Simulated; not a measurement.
# Mn2H2Yb, r2SCAN: a self-consistent calculation at fixed positions

Program: an electronic-structure code (development build), plane waves with its own PAW datasets. The cell is a known structure type with other elements put in, at an estimated volume. It was generated, and needn't be a real material.

## Input

Lengths are in Å, energies in eV and positions fractional. Keys for the starting density, mixing and convergence are left out.

```yaml
crystal:
  lattice:
    - [2.0119089, 3.48472658, 0.0]
    - [-2.0119089, 3.48472658, 0.0]
    - [0.0, 0.0, 4.30390694]
  atoms:
    - { symbol: Mn, position: [0.3333, 0.3334, 0.4656], spin: 4.5 }
    - { symbol: Mn, position: [0.6667, 0.6666, 0.5344], spin: -4.5 }
    - { symbol: H, position: [0.3333, 0.3334, 0.1067] }
    - { symbol: H, position: [0.6667, 0.6666, 0.8933] }
    - { symbol: Yb, position: [0.0, 0.0, 0.0], spin: 1.0 }
kpoints:
  mp_grid: { grid: [5, 5, 4], shift: [0.0, 0.0, 0.5] }
magnetization:
  spin_polarized: true
scf:
  occupations: { method: cold, width: 0.0715 }
hamiltonian:
  pseudopotentials: { kind: paw }
  xc: r2scan
basis:
  ecutwfc: 500
```

## Result

- Free energy: -21645.8782 eV per cell, -4329.1756 eV per atom (its zero depends on the PAW datasets)
- Energy extrapolated to zero smearing: -21645.8787 eV per cell
- Valence electrons: 56
- k-points at the start of the run: 30
- Spin: collinear
- Total spin moment of the cell: about 0.0 μB

Electrons near each atom are the smooth valence density's integral over a sphere (radii in Å: Mn 1.40, H 0.66, Yb 1.40). The spheres may overlap, only waves up to 11 Å⁻¹ are summed, and the values aren't ionic charges. The spin moments are the program's own, from other spheres that don't overlap.

| Atom | Electrons | Spin moment, μB |
|---|---|---|
| Mn 1 | 14.81 | 2.27 |
| Mn 2 | 14.81 | -2.27 |
| H 3 | 0.74 | -0.03 |
| H 4 | 0.74 | 0.03 |
| Yb 5 | 22.08 | 0.00 |

Long-wave Fourier components of the smooth valence density, as its integral over the cell times exp(-iG·r), in electrons:

| h k l | d, Å | Re | Im |
|---|---|---|---|
| 0 0 1 | 4.304 | -3.39 | 0.00 |
| 0 1 0 | 3.485 | 5.82 | 0.00 |
| 1 0 0 | 3.485 | 5.83 | 0.00 |
| 1 1 0 | 3.485 | 5.83 | 0.00 |
| 0 1 1 | 2.708 | 20.0 | 0.00 |
| 0 1 -1 | 2.708 | 28.7 | 0.00 |
| 1 0 1 | 2.708 | 20.0 | 0.00 |
| 1 0 -1 | 2.708 | 28.7 | 0.00 |
| 1 1 1 | 2.708 | 28.7 | 0.00 |
| 1 1 -1 | 2.708 | 20.0 | 0.00 |
| 0 0 2 | 2.152 | 27.7 | 0.00 |
| 1 -1 0 | 2.012 | 27.9 | 0.00 |
| 1 2 0 | 2.012 | 27.9 | 0.00 |
| 2 1 0 | 2.012 | 27.9 | 0.00 |

This state isn't known to be the ground state.
